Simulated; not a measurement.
# Mn2VGa, r2SCAN0: a self-consistent calculation at fixed positions

Program: an electronic-structure code (development build), plane waves with its own PAW datasets. The cell matches entry 1523348 of the Crystallography Open Database, at 0.991 times its volume per atom.

## Input

Lengths are in Å, energies in eV and positions fractional. Keys for the starting density, mixing and convergence are left out.

```yaml
crystal:
  lattice:
    - [0.0, 3.038512, 3.038512]
    - [3.038512, 0.0, 3.038512]
    - [3.038512, 3.038512, 0.0]
  atoms:
    - { symbol: Mn, position: [0.25, 0.25, 0.25] }
    - { symbol: Mn, position: [0.75, 0.75, 0.75] }
    - { symbol: V, position: [0.5, 0.5, 0.5] }
    - { symbol: Ga, position: [0.0, 0.0, 0.0] }
kpoints:
  mp_grid: { grid: [3, 3, 3], shift: [0, 0, 0] }
magnetization:
  spin_polarized: false
scf:
  occupations: { method: fermi_dirac, width: 0.0266 }
hamiltonian:
  pseudopotentials: { kind: paw }
  xc: r2scan0
basis:
  ecutwfc: 500
```

## Result

The hybrid ran on the mesh above. Its free energy and density were then corrected to a 5×5×5 mesh, by adding the change that an r2SCAN run showed between the two meshes.

- Free energy: -14504.0557 eV per cell, -3626.0139 eV per atom (its zero depends on the PAW datasets)
- Valence electrons: 56
- k-points at the start of the run: 4
- Spin: not polarised

Electrons near each atom are the smooth valence density's integral over a sphere (radii in Å: Mn 1.40, V 1.40, Ga 1.40). The spheres may overlap, only waves up to 11 Å⁻¹ are summed, and the values aren't ionic charges.

| Atom | Electrons |
|---|---|
| Mn 1 | 14.62 |
| Mn 2 | 14.62 |
| V 3 | 12.13 |
| Ga 4 | 12.26 |

Long-wave Fourier components of the smooth valence density, as the integral over the cell of the density times exp(-iG·r), in electrons:

| h k l | d, Å | Re | Im |
|---|---|---|---|
| 0 0 1 | 3.509 | 0.68 | 0.00 |
| 0 1 0 | 3.509 | 0.68 | 0.00 |
| 1 0 0 | 3.509 | 0.68 | 0.00 |
| 1 1 1 | 3.509 | 0.68 | 0.00 |
| 0 1 1 | 3.038 | -3.49 | 0.00 |
| 1 0 1 | 3.038 | -3.49 | 0.00 |
| 1 1 0 | 3.038 | -3.49 | 0.00 |
| 1 2 1 | 2.149 | 29.3 | 0.00 |
| 2 1 1 | 2.149 | 29.3 | 0.00 |
| 0 1 -1 | 2.149 | 29.3 | 0.00 |
| 1 0 -1 | 2.149 | 29.3 | 0.00 |
| 1 1 2 | 2.149 | 29.3 | 0.00 |
| 1 -1 0 | 2.149 | 29.3 | 0.00 |
| 0 1 2 | 1.832 | 1.51 | 0.00 |

This state isn't known to be the ground state. Spin polarisation was switched off, and a magnetic state may lie much lower.
